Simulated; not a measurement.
# Fe2Ti2O6, RPBE: a self-consistent calculation at fixed positions

Program: an electronic-structure code (development build), plane waves with its own PAW datasets. The cell matches entry 1011033 of the Crystallography Open Database, at 0.967 times its volume per atom.

## Input

Lengths are in Å, energies in eV and positions fractional. Keys for the starting density, mixing and convergence are left out.

```yaml
crystal:
  lattice:
    - [5.45782182, 0.0, 0.0]
    - [3.14372515, 4.46148261, 0.0]
    - [3.14372515, 1.63060337, 4.15281905]
  atoms:
    - { symbol: Fe, position: [0.358, 0.358, 0.358] }
    - { symbol: Fe, position: [0.642, 0.642, 0.642] }
    - { symbol: Ti, position: [0.142, 0.142, 0.142] }
    - { symbol: Ti, position: [0.858, 0.858, 0.858] }
    - { symbol: O, position: [0.555, 0.945, 0.25] }
    - { symbol: O, position: [0.25, 0.555, 0.945] }
    - { symbol: O, position: [0.945, 0.25, 0.555] }
    - { symbol: O, position: [0.445, 0.055, 0.75] }
    - { symbol: O, position: [0.75, 0.445, 0.055] }
    - { symbol: O, position: [0.055, 0.75, 0.445] }
kpoints:
  mp_grid: { grid: [4, 4, 4], shift: [0.5, 0.5, 0.5] }
magnetization:
  spin_polarized: false
scf:
  occupations: { method: fermi_dirac }
  lower_state_search: "off"
hamiltonian:
  pseudopotentials: { kind: paw }
  xc: rpbe
basis:
  ecutwfc: 420
```

## Result

- Free energy: -17398.3223 eV per cell, -1739.8322 eV per atom (its zero depends on the PAW datasets)
- Energy extrapolated to zero smearing: -17398.1831 eV per cell
- Valence electrons: 92
- k-points at the start of the run: 12
- Spin: not polarised

Electrons near each atom are the smooth valence density's integral over a sphere (radii in Å: Fe 1.40, Ti 1.40, O 0.95). The spheres may overlap, only waves up to 11 Å⁻¹ are summed, and the values aren't ionic charges.

| Atom | Electrons |
|---|---|
| Fe 1 | 16.17 |
| Fe 2 | 16.17 |
| Ti 3 | 11.66 |
| Ti 4 | 11.66 |
| O 5 | 5.74 |
| O 6 | 5.74 |
| O 7 | 5.74 |
| O 8 | 5.74 |
| O 9 | 5.74 |
| O 10 | 5.74 |

Long-wave Fourier components of the smooth valence density, as its integral over the cell times exp(-iG·r), in electrons:

| h k l | d, Å | Re | Im |
|---|---|---|---|
| 1 1 1 | 4.622 | 7.61 | 0.00 |
| 0 0 1 | 4.153 | -5.40 | 0.00 |
| 0 1 0 | 4.153 | -5.40 | 0.00 |
| 1 0 0 | 4.153 | -5.40 | 0.00 |
| 1 0 1 | 3.686 | -12.0 | 0.00 |
| 1 1 0 | 3.686 | -12.0 | 0.00 |
| 0 1 1 | 3.686 | -12.0 | 0.00 |
| 2 1 1 | 2.712 | -28.9 | 0.00 |
| 1 1 2 | 2.712 | -28.9 | 0.00 |
| 1 2 1 | 2.712 | -28.9 | 0.00 |
| 0 1 -1 | 2.513 | 21.4 | 0.00 |
| 1 0 -1 | 2.513 | 21.4 | 0.00 |
| 1 -1 0 | 2.513 | 21.4 | 0.00 |
| 2 1 2 | 2.339 | 1.94 | 0.00 |

This state isn't known to be the ground state.
